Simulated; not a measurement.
# O3PbTi, a composed functional: a self-consistent calculation at fixed positions

Program: an electronic-structure code (development build), plane waves with its own PAW datasets. The cell is strained, with displaced atoms. It was generated, and needn't be a real material.

## Input

Lengths are in Å, energies in eV and positions fractional. Keys for the starting density, mixing and convergence are left out.

```yaml
crystal:
  lattice:
    - [4.01099178, 0.00018852, -0.00738017]
    - [0.00018852, 4.01496645, 0.0106739]
    - [-0.00781668, 0.01130522, 4.19176469]
  atoms:
    - { symbol: O, position: [0.50140245, 0.004054, 0.61304336], spin: 0.0 }
    - { symbol: O, position: [0.00207575, 0.48907336, 0.61258946], spin: 0.0 }
    - { symbol: O, position: [0.49569041, 0.50383049, 0.14008906], spin: 0.0 }
    - { symbol: Pb, position: [0.00592488, 0.00132424, 0.99806975], spin: 0.0 }
    - { symbol: Ti, position: [0.499833, 0.50025554, 0.5294835], spin: 1.0 }
kpoints:
  mp_grid: { grid: [3, 3, 3], shift: [0, 0, 0] }
magnetization:
  spin_polarized: true
scf:
  occupations: { method: cold, width: 0.1305 }
hamiltonian:
  pseudopotentials: { kind: paw }
  xc:
    exchange: pbe
    correlation: pbe
    exx: { coeff: 0.262, omega: 0.155 }
basis:
  ecutwfc: 420
```

## Result

The hybrid ran on the mesh above. Its free energy and density were then corrected to a 5×5×4 mesh, by adding the change that a PBE run showed between the two meshes.

- Free energy: -16114.7623 eV per cell, -3222.9525 eV per atom (its zero depends on the PAW datasets)
- Valence electrons: 44
- k-points at the start of the run: 14
- Spin: collinear, with every site's spin moment under 0.01 μB

Electrons near each atom are the smooth valence density's integral over a sphere (radii in Å: O 0.95, Pb 1.40, Ti 1.40). The spheres may overlap, only waves up to 11 Å⁻¹ are summed, and the values aren't ionic charges.

| Atom | Electrons |
|---|---|
| O 1 | 5.70 |
| O 2 | 5.71 |
| O 3 | 5.82 |
| Pb 4 | 11.75 |
| Ti 5 | 12.16 |

Long-wave Fourier components of the smooth valence density, as the integral over the cell of the density times exp(-iG·r), in electrons:

| h k l | d, Å | Re | Im |
|---|---|---|---|
| 0 0 1 | 4.192 | -3.66 | 4.50 |
| 0 1 0 | 4.015 | -4.30 | -0.43 |
| 1 0 0 | 4.011 | -4.31 | -0.52 |
| 0 1 1 | 2.907 | 11.6 | 2.57 |
| 1 0 -1 | 2.903 | 11.3 | -2.53 |
| 1 0 1 | 2.893 | 11.1 | 1.89 |
| 0 1 -1 | 2.892 | 10.8 | -1.91 |
| 1 1 0 | 2.838 | 9.43 | -0.39 |
| 1 -1 0 | 2.837 | 9.43 | 0.32 |
| 1 -1 -1 | 2.357 | 7.94 | 6.40 |
| 1 1 1 | 2.351 | 7.97 | -6.82 |
| 1 1 -1 | 2.349 | 7.83 | 6.46 |
| 1 -1 1 | 2.343 | 7.85 | -6.85 |
| 0 0 2 | 2.096 | 9.64 | -11.3 |

This state isn't known to be the ground state. A hybrid can settle in a wrong state on a partly filled d or f shell, so these values are doubtful.
